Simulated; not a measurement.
# CrF6K2Na, r2SCAN: a self-consistent calculation at fixed positions

Program: an electronic-structure code (development build), plane waves with its own PAW datasets. The cell is a slab in vacuum. It was generated, and needn't be a real material.

## Input

Lengths are in Å, energies in eV and positions fractional. Keys for the starting density, mixing and convergence are left out.

```yaml
crystal:
  lattice:
    - [5.901417, 0.0, 0.0]
    - [-3.088424, 9.926414, 0.0]
    - [0.0, 0.0, 19.01283843]
  atoms:
    - { symbol: Cr, position: [0.976776, 0.046194, 0.44706634] }
    - { symbol: F, position: [0.519584, 0.626545, 0.5455697] }
    - { symbol: F, position: [0.011995, 0.129028, 0.54275813] }
    - { symbol: F, position: [0.120292, 0.927677, 0.47192064] }
    - { symbol: F, position: [0.647593, 0.413066, 0.48190896] }
    - { symbol: F, position: [0.974638, 0.609004, 0.54833548] }
    - { symbol: F, position: [0.679374, 0.93085, 0.47452951] }
    - { symbol: K, position: [0.162239, 0.400854, 0.48134126] }
    - { symbol: K, position: [0.529334, 0.13236, 0.55293367] }
    - { symbol: Na, position: [0.309915, 0.763396, 0.50844617] }
kpoints:
  mp_grid: { grid: [3, 2, 1], shift: [0.0, 0.0, 0.0] }
magnetization:
  spin_polarized: false
scf:
  occupations: { method: fermi_dirac }
  lower_state_search: "off"
hamiltonian:
  pseudopotentials: { kind: paw }
  xc: r2scan
efield:
  axis: 3
  dipole_correction: true
  amplitude: -0.024
basis:
  ecutwfc: 500
```

## Result

- Free energy: -12813.6198 eV per cell, -1281.3620 eV per atom (its zero depends on the PAW datasets)
- Energy extrapolated to zero smearing: -12813.3532 eV per cell
- Valence electrons: 83
- k-points at the start of the run: 4
- Spin: not polarised

Electrons near each atom are the smooth valence density's integral over a sphere (radii in Å: Cr 1.40, F 0.96, K 1.40, Na 1.40). The spheres may overlap, only waves up to 11 Å⁻¹ are summed, and the values aren't ionic charges.

| Atom | Electrons |
|---|---|
| Cr 1 | 13.74 |
| F 2 | 6.56 |
| F 3 | 6.68 |
| F 4 | 6.74 |
| F 5 | 6.60 |
| F 6 | 6.55 |
| F 7 | 6.70 |
| K 8 | 7.78 |
| K 9 | 7.77 |
| Na 10 | 8.25 |

Long-wave Fourier components of the smooth valence density, as its integral over the cell times exp(-iG·r), in electrons:

| h k l | d, Å | Re | Im |
|---|---|---|---|
| 0 0 1 | 19.013 | -79.8 | 0.76 |
| 0 1 0 | 9.926 | 12.7 | 0.81 |
| 0 0 2 | 9.506 | 70.8 | -1.31 |
| 0 1 1 | 8.799 | -13.0 | -5.86 |
| 0 1 -1 | 8.799 | -10.6 | 3.59 |
| 0 1 2 | 6.866 | 11.7 | 10.8 |
| 0 1 -2 | 6.866 | 7.15 | -6.76 |
| 0 0 3 | 6.338 | -57.6 | 1.43 |
| 1 -1 0 | 5.678 | 6.99 | 7.43 |
| 1 0 0 | 5.635 | 10.2 | -1.87 |
| 1 -1 1 | 5.440 | -4.42 | -12.0 |
| 1 -1 -1 | 5.440 | -8.41 | -2.47 |
| 1 0 1 | 5.403 | -9.33 | -2.56 |
| 1 0 -1 | 5.403 | -9.70 | 6.69 |

This state isn't known to be the ground state.
